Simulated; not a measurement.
# KAgF3, a composed functional: a self-consistent calculation at fixed positions

Program: an electronic-structure code (development build), plane waves with its own PAW datasets. The cell is a known structure type with other elements put in, at an estimated volume. It was generated, and needn't be a real material.

## Input

Lengths are in Å, energies in eV and positions fractional. Keys for the starting density, mixing and convergence are left out.

```yaml
crystal:
  lattice:
    - [4.375987, 0.0, 0.0]
    - [0.0, 4.375987, 0.0]
    - [0.0, 0.0, 4.375987]
  atoms:
    - { symbol: K, position: [0.0, 0.0, 0.0] }
    - { symbol: Ag, position: [0.5, 0.5, 0.5] }
    - { symbol: F, position: [0.0, 0.5, 0.5] }
    - { symbol: F, position: [0.5, 0.0, 0.5] }
    - { symbol: F, position: [0.5, 0.5, 0.0] }
kpoints:
  mp_grid: { grid: [4, 4, 4], shift: [0.0, 0.0, 0.0] }
magnetization:
  spin_polarized: false
scf:
  occupations: { method: fermi_dirac }
  lower_state_search: "off"
hamiltonian:
  pseudopotentials: { kind: paw }
  xc: { exchange: r2scan, correlation: pbesol }
basis:
  ecutwfc: 500
```

## Result

- Free energy: -11593.6274 eV per cell, -2318.7255 eV per atom (its zero depends on the PAW datasets)
- Energy extrapolated to zero smearing: -11593.6052 eV per cell
- Valence electrons: 49
- k-points at the start of the run: 10
- Spin: not polarised

Electrons near each atom are the smooth valence density's integral over a sphere (radii in Å: K 1.40, Ag 1.40, F 0.96). The spheres may overlap, only waves up to 11 Å⁻¹ are summed, and the values aren't ionic charges.

| Atom | Electrons |
|---|---|
| K 1 | 7.78 |
| Ag 2 | 17.92 |
| F 3 | 6.70 |
| F 4 | 6.70 |
| F 5 | 6.70 |

Long-wave Fourier components of the smooth valence density, as its integral over the cell times exp(-iG·r), in electrons:

| h k l | d, Å | Re | Im |
|---|---|---|---|
| 0 0 1 | 4.376 | -15.1 | 0.00 |
| 0 1 0 | 4.376 | -15.1 | 0.00 |
| 1 0 0 | 4.376 | -15.1 | 0.00 |
| 0 1 1 | 3.094 | 12.4 | 0.00 |
| 0 1 -1 | 3.094 | 12.4 | 0.00 |
| 1 0 1 | 3.094 | 12.4 | 0.00 |
| 1 0 -1 | 3.094 | 12.4 | 0.00 |
| 1 1 0 | 3.094 | 12.4 | 0.00 |
| 1 -1 0 | 3.094 | 12.4 | 0.00 |
| 1 1 1 | 2.526 | 8.10 | 0.00 |
| 1 1 -1 | 2.526 | 8.10 | 0.00 |
| 1 -1 1 | 2.526 | 8.10 | 0.00 |
| 1 -1 -1 | 2.526 | 8.10 | 0.00 |
| 0 0 2 | 2.188 | 26.1 | 0.00 |

This state isn't known to be the ground state.
